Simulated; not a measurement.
# AgO2In, a composed functional: a self-consistent calculation at fixed positions

Program: an electronic-structure code (development build), plane waves with its own PAW datasets. The cell is strained, with displaced atoms. It was generated, and needn't be a real material.

## Input

Lengths are in Å, energies in eV and positions fractional. Keys for the starting density, mixing and convergence are left out.

```yaml
crystal:
  lattice:
    - [1.675556, 2.856187, -0.026295]
    - [-1.559802, 2.789356, 0.034371]
    - [-0.155085, -1.872894, 6.262109]
  atoms:
    - { symbol: Ag, position: [0.104705, 0.962625, 0.995883] }
    - { symbol: O, position: [0.111517, 0.083877, 0.347385] }
    - { symbol: O, position: [0.806659, 0.944724, 0.648686] }
    - { symbol: In, position: [0.586108, 0.380448, 0.462181] }
kpoints:
  mp_grid: { grid: [6, 7, 3], shift: [0.0, 0.0, 0.5] }
magnetization:
  spin_polarized: false
scf:
  occupations: { method: fermi_dirac }
  lower_state_search: "off"
hamiltonian:
  pseudopotentials: { kind: paw }
  xc: { exchange: { b88: 0.28, rpw86: 0.72 }, correlation: lyp }
basis:
  ecutwfc: 420
```

## Result

- Free energy: -14401.8491 eV per cell, -3600.4623 eV per atom (its zero depends on the PAW datasets)
- Energy extrapolated to zero smearing: -14401.8486 eV per cell
- Valence electrons: 44
- k-points at the start of the run: 64
- Spin: not polarised

Electrons near each atom are the smooth valence density's integral over a sphere (radii in Å: Ag 1.40, O 0.95, In 1.40). The spheres may overlap, only waves up to 11 Å⁻¹ are summed, and the values aren't ionic charges.

| Atom | Electrons |
|---|---|
| Ag 1 | 17.92 |
| O 2 | 5.87 |
| O 3 | 5.78 |
| In 4 | 12.62 |

Long-wave Fourier components of the smooth valence density, as the integral over the cell of the density times exp(-iG·r), in electrons:

| h k l | d, Å | Re | Im |
|---|---|---|---|
| 0 0 1 | 6.261 | -0.37 | -2.16 |
| 0 0 2 | 3.131 | 17.0 | 4.10 |
| 1 0 0 | 2.810 | 8.21 | -2.44 |
| 1 1 -1 | 2.788 | 9.63 | -4.02 |
| 1 0 -1 | 2.756 | 16.9 | -11.6 |
| 0 1 0 | 2.740 | 14.0 | -2.70 |
| 1 1 0 | 2.705 | 18.8 | -3.09 |
| 0 1 -1 | 2.620 | 15.4 | 5.76 |
| 1 1 -2 | 2.414 | 7.75 | -7.48 |
| 0 1 1 | 2.413 | 6.85 | 8.30 |
| 1 0 1 | 2.407 | 6.93 | -10.0 |
| 1 0 -2 | 2.308 | -2.27 | -3.16 |
| 1 1 1 | 2.260 | -2.44 | -7.46 |
| 0 1 -2 | 2.187 | -0.72 | 0.83 |

This state isn't known to be the ground state.
